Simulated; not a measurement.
# F8Li4Cs4, a composed functional: a self-consistent calculation at fixed positions

Program: an electronic-structure code (development build), plane waves with its own PAW datasets. The cell is a slab in vacuum. It was generated, and needn't be a real material.

## Input

Lengths are in Å, energies in eV and positions fractional. Keys for the starting density, mixing and convergence are left out.

```yaml
crystal:
  lattice:
    - [6.625785, 0.0, 0.0]
    - [-0.097308, 8.187616, 0.0]
    - [0.0, 0.0, 21.72089078]
  atoms:
    - { symbol: F, position: [0.843068, 0.77532, 0.48035194] }
    - { symbol: F, position: [0.356275, 0.245329, 0.39472946] }
    - { symbol: Li, position: [0.665995, 0.652174, 0.4276852] }
    - { symbol: Li, position: [0.874065, 0.882975, 0.55206653] }
    - { symbol: Li, position: [0.549776, 0.369686, 0.45006889] }
    - { symbol: Li, position: [0.732394, 0.17945, 0.5753057] }
    - { symbol: Cs, position: [0.357957, 0.950862, 0.47811262] }
    - { symbol: Cs, position: [0.551458, 0.611421, 0.60867167] }
    - { symbol: Cs, position: [0.860548, 0.068654, 0.39132833] }
    - { symbol: Cs, position: [0.059464, 0.450791, 0.52162795] }
    - { symbol: F, position: [0.053248, 0.780555, 0.60433788] }
    - { symbol: F, position: [0.559495, 0.27861, 0.52715916] }
    - { symbol: F, position: [0.422774, 0.599453, 0.46874156] }
    - { symbol: F, position: [0.63249, 0.957057, 0.59244907] }
    - { symbol: F, position: [0.773493, 0.420416, 0.4142766] }
    - { symbol: F, position: [0.966548, 0.121012, 0.53263991] }
kpoints:
  mp_grid: { grid: [3, 3, 1], shift: [0.5, 0.5, 0.0] }
magnetization:
  spin_polarized: false
scf:
  occupations: { method: fermi_dirac, width: 0.0904 }
  lower_state_search: "off"
hamiltonian:
  pseudopotentials: { kind: paw }
  xc: { exchange: slater, correlation: lyp }
efield:
  axis: 3
  dipole_correction: true
  amplitude: 0.14
basis:
  ecutwfc: 420
```

## Result

- Free energy: -28845.4845 eV per cell, -1802.8428 eV per atom (its zero depends on the PAW datasets)
- Energy extrapolated to zero smearing: -28845.4845 eV per cell
- Valence electrons: 104
- k-points at the start of the run: 5
- Spin: not polarised

Electrons near each atom are the smooth valence density's integral over a sphere (radii in Å: F 0.96, Li 1.40, Cs 1.40). The spheres may overlap, only waves up to 11 Å⁻¹ are summed, and the values aren't ionic charges.

| Atom | Electrons |
|---|---|
| F 1 | 6.64 |
| F 2 | 6.59 |
| Li 3 | 3.24 |
| Li 4 | 3.95 |
| Li 5 | 4.12 |
| Li 6 | 3.77 |
| Cs 7 | 6.64 |
| Cs 8 | 6.63 |
| Cs 9 | 6.63 |
| Cs 10 | 6.65 |
| F 11 | 6.60 |
| F 12 | 6.65 |
| F 13 | 6.63 |
| F 14 | 6.63 |
| F 15 | 6.65 |
| F 16 | 6.64 |

Long-wave Fourier components of the smooth valence density, as its integral over the cell times exp(-iG·r), in electrons:

| h k l | d, Å | Re | Im |
|---|---|---|---|
| 0 0 1 | 21.721 | -92.4 | 0.67 |
| 0 0 2 | 10.860 | 62.6 | -1.08 |
| 0 1 0 | 8.188 | 2.29 | -1.09 |
| 0 1 1 | 7.661 | -12.6 | 3.46 |
| 0 1 -1 | 7.661 | 9.68 | -1.22 |
| 0 0 3 | 7.240 | -27.4 | 1.07 |
| 1 0 0 | 6.625 | -5.43 | 17.1 |
| 0 1 2 | 6.538 | 14.9 | -6.75 |
| 0 1 -2 | 6.538 | -16.0 | 4.57 |
| 1 0 1 | 6.337 | 3.67 | -13.6 |
| 1 0 -1 | 6.337 | 5.52 | -15.8 |
| 1 0 2 | 5.656 | -0.64 | 5.36 |
| 1 0 -2 | 5.656 | -4.28 | 11.7 |
| 0 0 4 | 5.430 | -0.33 | -0.66 |

This state isn't known to be the ground state.
